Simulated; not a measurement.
# Ca2C2O6, PBE: a self-consistent calculation at fixed positions

Program: an electronic-structure code (development build), plane waves with its own PAW datasets. The cell is strained, with displaced atoms. It was generated, and needn't be a real material.

## Input

Lengths are in Å, energies in eV and positions fractional. Keys for the starting density, mixing and convergence are left out.

```yaml
crystal:
  lattice:
    - [2.479272, 4.296847, 4.5e-05]
    - [-2.483818, 4.299472, 0.001434]
    - [-9.0e-05, -2.864453, 5.734266]
  atoms:
    - { symbol: Ca, position: [0.986264, 0.040126, 0.027999] }
    - { symbol: Ca, position: [0.459128, 0.513878, 0.487431] }
    - { symbol: C, position: [0.272038, 0.223518, 0.746761] }
    - { symbol: C, position: [0.7307, 0.770815, 0.243246] }
    - { symbol: O, position: [0.530659, 0.988275, 0.752858] }
    - { symbol: O, position: [0.248707, 0.515178, 0.764779] }
    - { symbol: O, position: [0.968157, 0.277546, 0.745294] }
    - { symbol: O, position: [0.493025, 0.012572, 0.254957] }
    - { symbol: O, position: [0.776697, 0.476875, 0.278888] }
    - { symbol: O, position: [0.026626, 0.752164, 0.255838] }
kpoints:
  mp_grid: { grid: [4, 4, 3], shift: [0.0, 0.5, 0.0] }
magnetization:
  spin_polarized: false
scf:
  occupations: { method: gaussian, width: 0.017 }
  lower_state_search: "off"
hamiltonian:
  pseudopotentials: { kind: paw }
  xc: pbe
basis:
  ecutwfc: 420
```

## Result

- Free energy: -7546.0503 eV per cell, -754.6050 eV per atom (its zero depends on the PAW datasets)
- Energy extrapolated to zero smearing: -7546.0503 eV per cell
- Valence electrons: 64
- k-points at the start of the run: 24
- Spin: not polarised

Electrons near each atom are the smooth valence density's integral over a sphere (radii in Å: Ca 1.40, C 1.06, O 0.95). The spheres may overlap, only waves up to 11 Å⁻¹ are summed, and the values aren't ionic charges.

| Atom | Electrons |
|---|---|
| Ca 1 | 8.61 |
| Ca 2 | 8.64 |
| C 3 | 5.62 |
| C 4 | 5.48 |
| O 5 | 6.04 |
| O 6 | 5.87 |
| O 7 | 5.82 |
| O 8 | 6.11 |
| O 9 | 5.79 |
| O 10 | 5.86 |

Long-wave Fourier components of the smooth valence density, as the integral over the cell of the density times exp(-iG·r), in electrons:

| h k l | d, Å | Re | Im |
|---|---|---|---|
| 0 0 1 | 5.735 | -0.98 | -1.84 |
| 0 1 0 | 4.172 | -0.40 | -1.34 |
| 1 1 -1 | 4.170 | 0.40 | 1.07 |
| 1 0 0 | 4.168 | 0.53 | -0.29 |
| 1 1 0 | 3.845 | -0.35 | 0.68 |
| 0 1 -1 | 3.845 | 0.68 | -0.37 |
| 1 0 -1 | 3.844 | 0.78 | 2.50 |
| 0 1 1 | 3.042 | 22.4 | -3.01 |
| 1 1 -2 | 3.040 | 22.9 | 0.44 |
| 1 0 1 | 3.039 | 20.8 | -0.44 |
| 0 0 2 | 2.867 | -19.2 | 1.58 |
| 1 1 1 | 2.687 | -0.37 | -2.04 |
| 1 0 -2 | 2.686 | -0.08 | 1.27 |
| 0 1 -2 | 2.686 | 0.20 | 3.71 |

This state isn't known to be the ground state.
